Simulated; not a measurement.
# Zn5Tm, r2SCAN +U: a self-consistent calculation at fixed positions

Program: an electronic-structure code (development build), plane waves with its own PAW datasets. The cell is a known structure type with other elements put in, then strained and with its atoms displaced. It was generated, and needn't be a real material.

## Input

Lengths are in Å, energies in eV and positions fractional. Keys for the starting density, mixing and convergence are left out.

```yaml
crystal:
  lattice:
    - [0.028906, 3.507457, 3.553944]
    - [3.571551, -0.018715, 3.601565]
    - [3.575035, 3.558563, -0.022199]
  atoms:
    - { symbol: Zn, position: [0.631704, 0.651265, 0.627002] }
    - { symbol: Zn, position: [0.081734, 0.655983, 0.639631] }
    - { symbol: Zn, position: [0.600469, 0.632657, 0.126266] }
    - { symbol: Zn, position: [0.632031, 0.104169, 0.651093] }
    - { symbol: Tm, position: [0.01513, 0.01174, 0.004667] }
    - { symbol: Zn, position: [0.236892, 0.255579, 0.269433] }
kpoints:
  mp_grid: { grid: [5, 4, 4], shift: [0.5, 0.0, 0.5] }
magnetization:
  spin_polarized: true
scf:
  occupations: { method: fermi_dirac }
hamiltonian:
  pseudopotentials: { kind: paw }
  xc: r2scan
  hubbard:
    projectors: all-electron-ortho-atomic
    sites: [{ species: Tm, l: f, u_eff: 3.07 }]
basis:
  ecutwfc: 500
```

## Result

- Free energy: -29550.8139 eV per cell, -4925.1357 eV per atom (its zero depends on the PAW datasets)
- Energy extrapolated to zero smearing: -29550.7598 eV per cell
- Valence electrons: 83
- k-points at the start of the run: 40
- Spin: collinear
- Total spin moment of the cell: about 1.8 μB

Electrons near each atom are the smooth valence density's integral over a sphere (radii in Å: Zn 1.40, Tm 1.40). The spheres may overlap, only waves up to 11 Å⁻¹ are summed, and the values aren't ionic charges. The spin moments are the program's own, from other spheres that don't overlap.

| Atom | Electrons | Spin moment, μB |
|---|---|---|
| Zn 1 | 11.67 | 0.00 |
| Zn 2 | 11.76 | 0.00 |
| Zn 3 | 11.67 | 0.00 |
| Zn 4 | 11.71 | 0.00 |
| Tm 5 | 20.94 | 1.78 |
| Zn 6 | 11.15 | 0.00 |

Eigenvalues of the Hubbard occupation matrices (spin up; spin down):

- Tm 5 4f: 1.00 1.00 1.00 1.00 1.00 1.00 1.00; 0.01 0.26 1.00 1.00 1.00 1.00 1.00

Long-wave Fourier components of the smooth valence density, as its integral over the cell times exp(-iG·r), in electrons:

| h k l | d, Å | Re | Im |
|---|---|---|---|
| 0 0 1 | 4.144 | 5.19 | 5.30 |
| 0 1 0 | 4.138 | 7.95 | 6.31 |
| 1 1 1 | 4.110 | 6.24 | -9.39 |
| 1 0 0 | 4.065 | 6.34 | 3.90 |
| 1 1 0 | 3.588 | 5.24 | -3.15 |
| 0 1 1 | 3.559 | 4.49 | 0.18 |
| 1 0 1 | 3.542 | 2.34 | -1.81 |
| 0 1 -1 | 2.546 | 21.8 | -3.83 |
| 1 2 1 | 2.536 | 21.4 | -3.34 |
| 1 1 2 | 2.522 | 21.0 | -6.18 |
| 1 0 -1 | 2.518 | 21.8 | -2.63 |
| 1 -1 0 | 2.499 | 22.0 | 0.95 |
| 2 1 1 | 2.496 | 21.0 | -2.93 |
| 1 2 0 | 2.174 | 21.0 | 13.1 |

This state isn't known to be the ground state. An open f shell has many self-consistent states, and a run often ends in a higher one.
